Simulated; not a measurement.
# C4B4Nd2, r2SCAN: a self-consistent calculation at fixed positions

Program: an electronic-structure code (development build), plane waves with its own PAW datasets. The cell is a slab in vacuum. It was generated, and needn't be a real material.

## Input

Lengths are in Å, energies in eV and positions fractional. Keys for the starting density, mixing and convergence are left out.

```yaml
crystal:
  lattice:
    - [5.254127, 0.0, 0.0]
    - [0.067053, -3.7252, 0.0]
    - [0.0, 0.0, 21.2537858]
  atoms:
    - { symbol: C, position: [0.198799, 0.496457, 0.60007125] }
    - { symbol: C, position: [0.365161, 0.516373, 0.48211612] }
    - { symbol: C, position: [0.872853, 0.477445, 0.52140796] }
    - { symbol: C, position: [0.682245, 0.479138, 0.39992875] }
    - { symbol: B, position: [0.351338, 0.491419, 0.40319554] }
    - { symbol: B, position: [0.169064, 0.494434, 0.53294393] }
    - { symbol: B, position: [0.650741, 0.45995, 0.47115531] }
    - { symbol: B, position: [0.884881, 0.488758, 0.5932988] }
    - { symbol: Nd, position: [0.023866, 0.999628, 0.43913324] }
    - { symbol: Nd, position: [0.538438, 0.023647, 0.56031417] }
kpoints:
  mp_grid: { grid: [4, 5, 1], shift: [0.0, 0.0, 0.0] }
magnetization:
  spin_polarized: false
scf:
  occupations: { method: fermi_dirac, width: 0.0816 }
  lower_state_search: standard
hamiltonian:
  pseudopotentials: { kind: paw }
  xc: r2scan
efield:
  axis: 3
  dipole_correction: true
basis:
  ecutwfc: 500
```

## Result

- Free energy: -16312.6731 eV per cell, -1631.2673 eV per atom (its zero depends on the PAW datasets)
- Energy extrapolated to zero smearing: -16312.4527 eV per cell
- Valence electrons: 56
- k-points at the start of the run: 11
- Spin: not polarised

Electrons near each atom are the smooth valence density's integral over a sphere (radii in Å: C 1.06, B 1.15, Nd 1.40). The spheres may overlap, only waves up to 11 Å⁻¹ are summed, and the values aren't ionic charges.

| Atom | Electrons |
|---|---|
| C 1 | 3.99 |
| C 2 | 4.37 |
| C 3 | 4.38 |
| C 4 | 3.81 |
| B 5 | 2.85 |
| B 6 | 4.27 |
| B 7 | 4.01 |
| B 8 | 3.20 |
| Nd 9 | 11.58 |
| Nd 10 | 11.61 |

Long-wave Fourier components of the smooth valence density, as its integral over the cell times exp(-iG·r), in electrons:

| h k l | d, Å | Re | Im |
|---|---|---|---|
| 0 0 1 | 21.254 | -50.4 | 0.06 |
| 0 0 2 | 10.627 | 35.7 | -0.19 |
| 0 0 3 | 7.085 | -17.5 | 0.38 |
| 0 0 4 | 5.313 | 1.44 | -0.58 |
| 1 0 0 | 5.253 | 0.11 | 0.20 |
| 1 0 1 | 5.100 | 0.56 | -3.55 |
| 1 0 -1 | 5.100 | -0.74 | 3.05 |
| 1 0 2 | 4.709 | -0.61 | 6.78 |
| 1 0 -2 | 4.709 | 0.67 | -6.06 |
| 0 0 5 | 4.251 | 8.63 | 0.71 |
| 1 0 3 | 4.220 | -0.19 | -9.38 |
| 1 0 -3 | 4.220 | 0.36 | 8.56 |
| 1 0 4 | 3.736 | 1.56 | 10.6 |
| 1 0 -4 | 3.736 | -2.01 | -10.0 |

This state isn't known to be the ground state.
